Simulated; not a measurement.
# F6K2Si, PBE: a self-consistent calculation at fixed positions

Program: an electronic-structure code (development build), plane waves with its own PAW datasets. The cell is a crystal's, with a point defect. It was generated, and needn't be a real material.

## Input

Lengths are in Å, energies in eV and positions fractional. Keys for the starting density, mixing and convergence are left out.

```yaml
crystal:
  lattice:
    - [0.112016, 4.177797, 3.980707]
    - [4.057381, 0.134625, 3.958098]
    - [4.161278, 4.259085, 0.030728]
  atoms:
    - { symbol: F, position: [8.8e-05, 0.990692, 0.007147] }
    - { symbol: K, position: [0.244473, 0.24755, 0.254607] }
    - { symbol: K, position: [0.752718, 0.768582, 0.742996] }
    - { symbol: F, position: [0.791859, 0.20612, 0.198008] }
    - { symbol: F, position: [0.197267, 0.793696, 0.216367] }
    - { symbol: F, position: [0.204964, 0.78364, 0.792012] }
    - { symbol: Si, position: [0.797427, 0.211228, 0.791657] }
    - { symbol: F, position: [0.203964, 0.223755, 0.787168] }
    - { symbol: F, position: [0.792257, 0.787608, 0.215422] }
kpoints:
  mp_grid: { grid: [4, 4, 4], shift: [0.5, 0.5, 0.5] }
magnetization:
  spin_polarized: false
scf:
  occupations: { method: gaussian, width: 0.1104 }
  lower_state_search: "off"
hamiltonian:
  pseudopotentials: { kind: paw }
  xc: pbe
total_charge: 1
basis:
  ecutwfc: 420
```

## Result

- Free energy: -8552.3271 eV per cell, -950.2586 eV per atom (its zero depends on the PAW datasets)
- Energy extrapolated to zero smearing: -8552.2856 eV per cell
- Valence electrons: 63
- k-points at the start of the run: 32
- Spin: not polarised

Electrons near each atom are the smooth valence density's integral over a sphere (radii in Å: F 0.96, K 1.40, Si 1.40). The spheres may overlap, only waves up to 11 Å⁻¹ are summed, and the values aren't ionic charges.

| Atom | Electrons |
|---|---|
| F 1 | 6.78 |
| K 2 | 7.84 |
| K 3 | 7.84 |
| F 4 | 6.58 |
| F 5 | 6.61 |
| F 6 | 6.57 |
| Si 7 | 3.20 |
| F 8 | 6.56 |
| F 9 | 6.58 |

Long-wave Fourier components of the smooth valence density, as its integral over the cell times exp(-iG·r), in electrons:

| h k l | d, Å | Re | Im |
|---|---|---|---|
| 1 1 1 | 4.780 | 14.1 | -4.11 |
| 0 0 1 | 4.732 | 13.9 | -4.55 |
| 1 0 0 | 4.613 | 15.8 | -4.23 |
| 0 1 0 | 4.579 | 14.6 | 4.65 |
| 1 0 1 | 4.146 | 11.0 | -2.14 |
| 0 1 1 | 4.049 | 2.82 | -0.97 |
| 1 1 0 | 3.954 | 2.50 | 1.87 |
| 1 1 2 | 2.976 | 11.2 | -3.83 |
| 2 1 1 | 2.880 | 11.0 | -1.67 |
| 0 1 -1 | 2.843 | 9.99 | 2.29 |
| 1 2 1 | 2.831 | 2.00 | -0.87 |
| 1 0 -1 | 2.827 | 2.54 | 0.81 |
| 1 -1 0 | 2.824 | 10.7 | -1.64 |
| 2 1 2 | 2.530 | 6.79 | 3.26 |

This state isn't known to be the ground state.
